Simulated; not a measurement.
# Ag3, PBE: a self-consistent calculation at fixed positions

Program: an electronic-structure code (development build), plane waves with its own PAW datasets. The cell is a known structure type with other elements put in, at an estimated volume. It was generated, and needn't be a real material.

## Input

Lengths are in Å, energies in eV and positions fractional. Keys for the starting density, mixing and convergence are left out.

```yaml
crystal:
  lattice:
    - [0.0, 3.931765, 0.0]
    - [3.51035, -1.965882, 0.0]
    - [-0.108152, 0.0, -3.280906]
  atoms:
    - { symbol: Ag, position: [0.324, 0.648, 0.325] }
    - { symbol: Ag, position: [0.676, 0.352, 0.675] }
    - { symbol: Ag, position: [0.0, 0.0, 0.0] }
kpoints:
  mp_grid: { grid: [5, 5, 6], shift: [0.0, 0.5, 0.0] }
magnetization:
  spin_polarized: false
scf:
  occupations: { method: gaussian, width: 0.179 }
  lower_state_search: "off"
hamiltonian:
  pseudopotentials: { kind: paw }
  xc: pbe
basis:
  ecutwfc: 420
```

## Result

- Free energy: -22769.8931 eV per cell, -7589.9644 eV per atom (its zero depends on the PAW datasets)
- Energy extrapolated to zero smearing: -22769.8903 eV per cell
- Valence electrons: 57
- k-points at the start of the run: 48
- Spin: not polarised

Electrons near each atom are the smooth valence density's integral over a sphere (radii in Å: Ag 1.40). The spheres may overlap, only waves up to 11 Å⁻¹ are summed, and the values aren't ionic charges.

| Atom | Electrons |
|---|---|
| Ag 1 | 18.45 |
| Ag 2 | 18.45 |
| Ag 3 | 18.47 |

Long-wave Fourier components of the smooth valence density, as its integral over the cell times exp(-iG·r), in electrons:

| h k l | d, Å | Re | Im |
|---|---|---|---|
| 0 1 0 | 3.508 | -2.74 | 0.00 |
| 1 -1 0 | 3.430 | 1.43 | 0.00 |
| 1 0 0 | 3.430 | 1.43 | 0.00 |
| 0 0 1 | 3.281 | 1.24 | 0.00 |
| 0 1 -1 | 2.437 | 1.22 | 0.00 |
| 1 0 -1 | 2.390 | 31.0 | 0.00 |
| 1 -1 1 | 2.390 | 31.0 | 0.00 |
| 0 1 1 | 2.358 | 30.3 | 0.00 |
| 1 -1 -1 | 2.352 | -1.89 | 0.00 |
| 1 0 1 | 2.352 | -1.89 | 0.00 |
| 1 1 0 | 2.010 | 25.0 | 0.00 |
| 1 -2 0 | 2.010 | 25.0 | 0.00 |
| 2 -1 0 | 1.966 | 24.5 | 0.00 |
| 0 2 0 | 1.754 | 2.95 | 0.00 |

This state isn't known to be the ground state.
